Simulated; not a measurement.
# Hg2Sn2Cu4S8, a composed functional: a self-consistent calculation at fixed positions

Program: an electronic-structure code (development build), plane waves with its own PAW datasets. The cell is a slab in vacuum. It was generated, and needn't be a real material.

## Input

Lengths are in Å, energies in eV and positions fractional. Keys for the starting density, mixing and convergence are left out.

```yaml
crystal:
  lattice:
    - [6.708814, 0.0, 0.0]
    - [2.410786, 5.080506, 0.0]
    - [0.0, 0.0, 26.45882769]
  atoms:
    - { symbol: Hg, position: [0.388684, 0.786139, 0.47570834] }
    - { symbol: Hg, position: [0.772281, 0.59503, 0.67874616] }
    - { symbol: Sn, position: [0.178914, 0.39731, 0.39063632] }
    - { symbol: Sn, position: [0.576903, 0.193696, 0.5693692] }
    - { symbol: Cu, position: [0.769121, 0.124512, 0.43972084] }
    - { symbol: Cu, position: [0.234596, 0.876224, 0.61324644] }
    - { symbol: Cu, position: [0.56735, 0.716354, 0.34216094] }
    - { symbol: Cu, position: [0.98414, 0.506127, 0.53348795] }
    - { symbol: S, position: [0.489717, 0.461071, 0.40746704] }
    - { symbol: S, position: [0.892473, 0.274034, 0.59669416] }
    - { symbol: S, position: [0.073817, 0.222114, 0.45596898] }
    - { symbol: S, position: [0.46962, 0.027582, 0.64307481] }
    - { symbol: S, position: [0.286367, 0.137271, 0.32125384] }
    - { symbol: S, position: [0.720751, 0.839748, 0.50714053] }
    - { symbol: S, position: [0.847976, 0.800689, 0.3680243] }
    - { symbol: S, position: [0.276517, 0.598412, 0.5534432] }
kpoints:
  mp_grid: { grid: [3, 4, 1], shift: [0.0, 0.5, 0.0] }
magnetization:
  spin_polarized: false
scf:
  occupations: { method: fermi_dirac }
  lower_state_search: "off"
hamiltonian:
  pseudopotentials: { kind: paw }
  xc: { exchange: r2scan, correlation: pbe }
efield:
  axis: 3
  dipole_correction: true
  amplitude: 0.236
basis:
  ecutwfc: 500
```

## Result

- Free energy: -73499.8551 eV per cell, -4593.7409 eV per atom (its zero depends on the PAW datasets)
- Energy extrapolated to zero smearing: -73499.7046 eV per cell
- Valence electrons: 192
- k-points at the start of the run: 6
- Spin: not polarised

Electrons near each atom are the smooth valence density's integral over a sphere (radii in Å: Hg 1.40, Sn 1.40, Cu 1.40, S 1.32). The spheres may overlap, only waves up to 11 Å⁻¹ are summed, and the values aren't ionic charges.

| Atom | Electrons |
|---|---|
| Hg 1 | 18.65 |
| Hg 2 | 18.47 |
| Sn 3 | 12.58 |
| Sn 4 | 12.35 |
| Cu 5 | 18.52 |
| Cu 6 | 18.62 |
| Cu 7 | 18.34 |
| Cu 8 | 18.83 |
| S 9 | 5.61 |
| S 10 | 5.37 |
| S 11 | 5.56 |
| S 12 | 5.40 |
| S 13 | 5.37 |
| S 14 | 5.59 |
| S 15 | 5.35 |
| S 16 | 5.60 |

Long-wave Fourier components of the smooth valence density, as its integral over the cell times exp(-iG·r), in electrons:

| h k l | d, Å | Re | Im |
|---|---|---|---|
| 0 0 1 | 26.459 | -150 | 0.94 |
| 0 0 2 | 13.229 | 57.5 | 0.88 |
| 0 0 3 | 8.820 | 14.5 | -3.22 |
| 0 0 4 | 6.615 | -28.4 | 2.04 |
| 1 0 0 | 6.061 | -12.4 | 8.68 |
| 1 0 1 | 5.908 | 1.30 | 10.1 |
| 1 0 -1 | 5.908 | 10.5 | -14.6 |
| 1 0 2 | 5.510 | 3.89 | -21.5 |
| 1 0 -2 | 5.510 | 10.7 | 5.42 |
| 0 0 5 | 5.292 | 4.33 | 1.49 |
| 1 1 0 | 5.122 | -13.4 | -29.7 |
| 0 1 0 | 5.080 | -7.89 | 22.2 |
| 1 1 1 | 5.029 | 9.80 | 15.6 |
| 1 1 -1 | 5.029 | -3.06 | 13.9 |

This state isn't known to be the ground state.
